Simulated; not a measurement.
# O6Na2B2Ca, r2SCAN: a self-consistent calculation at fixed positions

Program: an electronic-structure code (development build), plane waves with its own PAW datasets. The cell is a known structure type with other elements put in, then strained and with its atoms displaced. It was generated, and needn't be a real material.

## Input

Lengths are in Å, energies in eV and positions fractional. Keys for the starting density, mixing and convergence are left out.

```yaml
crystal:
  lattice:
    - [-0.194527, 5.054997, -0.000582]
    - [4.595531, -2.700037, 0.047169]
    - [-1.612673, 2.584086, -5.554535]
  atoms:
    - { symbol: O, position: [0.282315, 0.381083, 0.817108] }
    - { symbol: O, position: [0.724825, 0.627386, 0.175766] }
    - { symbol: Na, position: [0.195653, 0.732863, 0.322684] }
    - { symbol: Na, position: [0.796504, 0.279988, 0.68553] }
    - { symbol: O, position: [0.292168, 0.754963, 0.720959] }
    - { symbol: O, position: [0.258163, 0.234531, 0.268741] }
    - { symbol: O, position: [0.703491, 0.241318, 0.277043] }
    - { symbol: O, position: [0.729928, 0.761589, 0.723985] }
    - { symbol: B, position: [0.43323, 0.628536, 0.751664] }
    - { symbol: B, position: [0.567127, 0.372341, 0.239491] }
    - { symbol: Ca, position: [0.997229, 0.997633, 0.998459] }
kpoints:
  mp_grid: { grid: [4, 4, 3], shift: [0.0, 0.5, 0.5] }
magnetization:
  spin_polarized: false
scf:
  occupations: { method: cold, width: 0.0395 }
  lower_state_search: "off"
hamiltonian:
  pseudopotentials: { kind: paw }
  xc: r2scan
basis:
  ecutwfc: 500
```

## Result

- Free energy: -8530.3936 eV per cell, -775.4903 eV per atom (its zero depends on the PAW datasets)
- Energy extrapolated to zero smearing: -8530.3934 eV per cell
- Valence electrons: 70
- k-points at the start of the run: 24
- Spin: not polarised

Electrons near each atom are the smooth valence density's integral over a sphere (radii in Å: O 0.95, Na 1.40, B 1.15, Ca 1.40). The spheres may overlap, only waves up to 11 Å⁻¹ are summed, and the values aren't ionic charges.

| Atom | Electrons |
|---|---|
| O 1 | 5.90 |
| O 2 | 5.89 |
| Na 3 | 8.23 |
| Na 4 | 8.24 |
| O 5 | 5.88 |
| O 6 | 5.90 |
| O 7 | 5.85 |
| O 8 | 5.95 |
| B 9 | 6.83 |
| B 10 | 6.29 |
| Ca 11 | 8.98 |

Long-wave Fourier components of the smooth valence density, as its integral over the cell times exp(-iG·r), in electrons:

| h k l | d, Å | Re | Im |
|---|---|---|---|
| 0 0 1 | 5.538 | 2.83 | 0.30 |
| 1 -1 1 | 4.394 | 2.08 | -0.07 |
| 0 1 0 | 4.318 | -3.74 | 0.44 |
| 1 0 0 | 4.133 | 2.88 | 0.20 |
| 1 -1 0 | 3.980 | 2.25 | -0.65 |
| 0 1 -1 | 3.971 | 7.50 | 0.58 |
| 1 0 1 | 3.780 | 2.17 | -0.17 |
| 1 -1 2 | 3.076 | 7.14 | -0.69 |
| 0 1 1 | 3.028 | 1.49 | -1.25 |
| 1 0 -1 | 2.985 | 6.49 | 1.04 |
| 0 0 2 | 2.769 | -26.9 | -0.30 |
| 0 1 -2 | 2.688 | 10.4 | 0.14 |
| 1 -1 -1 | 2.676 | 25.1 | 0.41 |
| 1 -2 1 | 2.665 | 13.0 | 1.04 |

This state isn't known to be the ground state.
